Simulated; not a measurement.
# Mo2Co6, PBE with spin-orbit coupling: a self-consistent calculation at fixed positions

Program: an electronic-structure code (development build), plane waves with its own PAW datasets. The cell matches entry 2310283 of the Crystallography Open Database, at 1.021 times its volume per atom.

## Input

Lengths are in Å, energies in eV and positions fractional. Keys for the starting density, mixing and convergence are left out.

```yaml
crystal:
  lattice:
    - [5.159756, 0.0, 0.0]
    - [-2.579878, 4.468482, 0.0]
    - [0.0, 0.0, 4.140793]
  atoms:
    - { symbol: Mo, position: [0.3333, 0.6667, 0.25] }
    - { symbol: Mo, position: [0.6666, 0.3333, 0.75] }
    - { symbol: Co, position: [0.8373, 0.6746, 0.25] }
    - { symbol: Co, position: [0.1627, 0.8373, 0.75] }
    - { symbol: Co, position: [0.3254, 0.1627, 0.25] }
    - { symbol: Co, position: [0.1627, 0.3254, 0.75] }
    - { symbol: Co, position: [0.8373, 0.1627, 0.25] }
    - { symbol: Co, position: [0.6746, 0.8373, 0.75] }
kpoints:
  mp_grid: { grid: [4, 4, 4], shift: [0.0, 0.0, 0.0] }
magnetization:
  noncollinear: true
  spin_orbit: true
scf:
  occupations: { method: fermi_dirac }
hamiltonian:
  pseudopotentials: { kind: paw_fr }
  xc: pbe
basis:
  ecutwfc: 420
```

## Result

- Free energy: -40673.3047 eV per cell, -5084.1631 eV per atom (its zero depends on the PAW datasets)
- Energy extrapolated to zero smearing: -40673.1629 eV per cell
- Valence electrons: 130
- k-points at the start of the run: 21
- Spin: spinor wavefunctions, with every site's spin moment under 0.01 μB

Electrons near each atom are the smooth valence density's integral over a sphere (radii in Å: Mo 1.40, Co 1.39). The spheres may overlap, only waves up to 11 Å⁻¹ are summed, and the values aren't ionic charges.

| Atom | Electrons |
|---|---|
| Mo 1 | 12.91 |
| Mo 2 | 12.91 |
| Co 3 | 17.10 |
| Co 4 | 17.11 |
| Co 5 | 17.11 |
| Co 6 | 17.10 |
| Co 7 | 17.11 |
| Co 8 | 17.11 |

Long-wave Fourier components of the smooth valence density, as its integral over the cell times exp(-iG·r), in electrons:

| h k l | d, Å | Re | Im |
|---|---|---|---|
| 0 1 0 | 4.468 | 6.77 | 0.00 |
| 1 0 0 | 4.468 | 6.76 | 0.00 |
| 1 -1 0 | 4.468 | 6.76 | 0.00 |
| 0 1 1 | 3.037 | -7.28 | 0.00 |
| 0 1 -1 | 3.037 | 7.28 | 0.00 |
| 1 0 1 | 3.037 | 7.28 | 0.00 |
| 1 0 -1 | 3.037 | -7.28 | 0.00 |
| 1 -1 1 | 3.037 | -7.28 | 0.00 |
| 1 -1 -1 | 3.037 | 7.28 | 0.00 |
| 1 1 0 | 2.580 | -10.1 | 0.00 |
| 1 -2 0 | 2.580 | -10.1 | 0.00 |
| 2 -1 0 | 2.580 | -10.1 | 0.01 |
| 0 2 0 | 2.234 | -36.4 | 0.00 |
| 2 0 0 | 2.234 | -36.4 | 0.00 |

A later search on this cell and these settings reached a state 1.2 meV per atom lower, so the state above isn't the ground state.
